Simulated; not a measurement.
# Sr8, B3LYP: a self-consistent calculation at fixed positions

Program: an electronic-structure code (development build), plane waves with its own PAW datasets. The system is an isolated atom, molecule or cluster in a periodic box.

## Input

Lengths are in Å, energies in eV and positions fractional. Keys for the starting density, mixing and convergence are left out.

```yaml
crystal:
  lattice:
    - [16.779426, 0.0, 0.0]
    - [0.0, 15.149938, 0.0]
    - [0.0, 0.0, 16.367596]
  atoms:
    - { symbol: Sr, position: [0.511647057, 0.491851802, 0.622901709] }
    - { symbol: Sr, position: [0.565311409, 0.270547288, 0.722093163] }
    - { symbol: Sr, position: [0.614793159, 0.500902484, 0.412072264] }
    - { symbol: Sr, position: [0.590571638, 0.674127196, 0.749579922] }
    - { symbol: Sr, position: [0.288265674, 0.51423245, 0.595289188] }
    - { symbol: Sr, position: [0.755726161, 0.696242367, 0.409384191] }
    - { symbol: Sr, position: [0.455442199, 0.534412522, 0.250420078] }
    - { symbol: Sr, position: [0.244273839, 0.729452712, 0.493060223] }
kpoints:
  mp_grid: { grid: [1, 1, 1], shift: [0, 0, 0] }
magnetization:
  spin_polarized: false
scf:
  occupations: { method: gaussian, width: 0.0505 }
hamiltonian:
  pseudopotentials: { kind: paw }
  xc: b3lyp
basis:
  ecutwfc: 420
```

## Result

- Free energy: -28438.7280 eV per cell, -3554.8410 eV per atom (its zero depends on the PAW datasets)
- Valence electrons: 80
- k-points at the start of the run: 1
- Spin: not polarised

Electrons near each atom are the smooth valence density's integral over a sphere (radii in Å: Sr 1.40). The spheres may overlap, only waves up to 11 Å⁻¹ are summed, and the values aren't ionic charges.

| Atom | Electrons |
|---|---|
| Sr 1 | 7.95 |
| Sr 2 | 7.89 |
| Sr 3 | 7.93 |
| Sr 4 | 7.89 |
| Sr 5 | 7.92 |
| Sr 6 | 7.89 |
| Sr 7 | 7.89 |
| Sr 8 | 7.90 |

Long-wave Fourier components of the smooth valence density, as its integral over the cell times exp(-iG·r), in electrons:

| h k l | d, Å | Re | Im |
|---|---|---|---|
| 1 0 0 | 16.779 | -44.6 | 4.04 |
| 0 0 1 | 16.368 | -42.5 | 10.9 |
| 0 1 0 | 15.150 | -48.0 | 20.0 |
| 1 0 1 | 11.716 | 16.7 | -8.87 |
| 1 0 -1 | 11.716 | 14.1 | 13.9 |
| 1 1 0 | 11.245 | 32.6 | 0.38 |
| 1 -1 0 | 11.245 | 30.4 | -0.35 |
| 0 1 1 | 11.118 | 33.8 | -16.8 |
| 0 1 -1 | 11.118 | 18.3 | -13.7 |
| 1 1 1 | 9.268 | -24.2 | 1.13 |
| 1 1 -1 | 9.268 | -9.77 | -5.57 |
| 1 -1 1 | 9.268 | -11.8 | -1.34 |
| 1 -1 -1 | 9.268 | -10.2 | 4.92 |
| 2 0 0 | 8.390 | 1.70 | -15.4 |

This state isn't known to be the ground state.
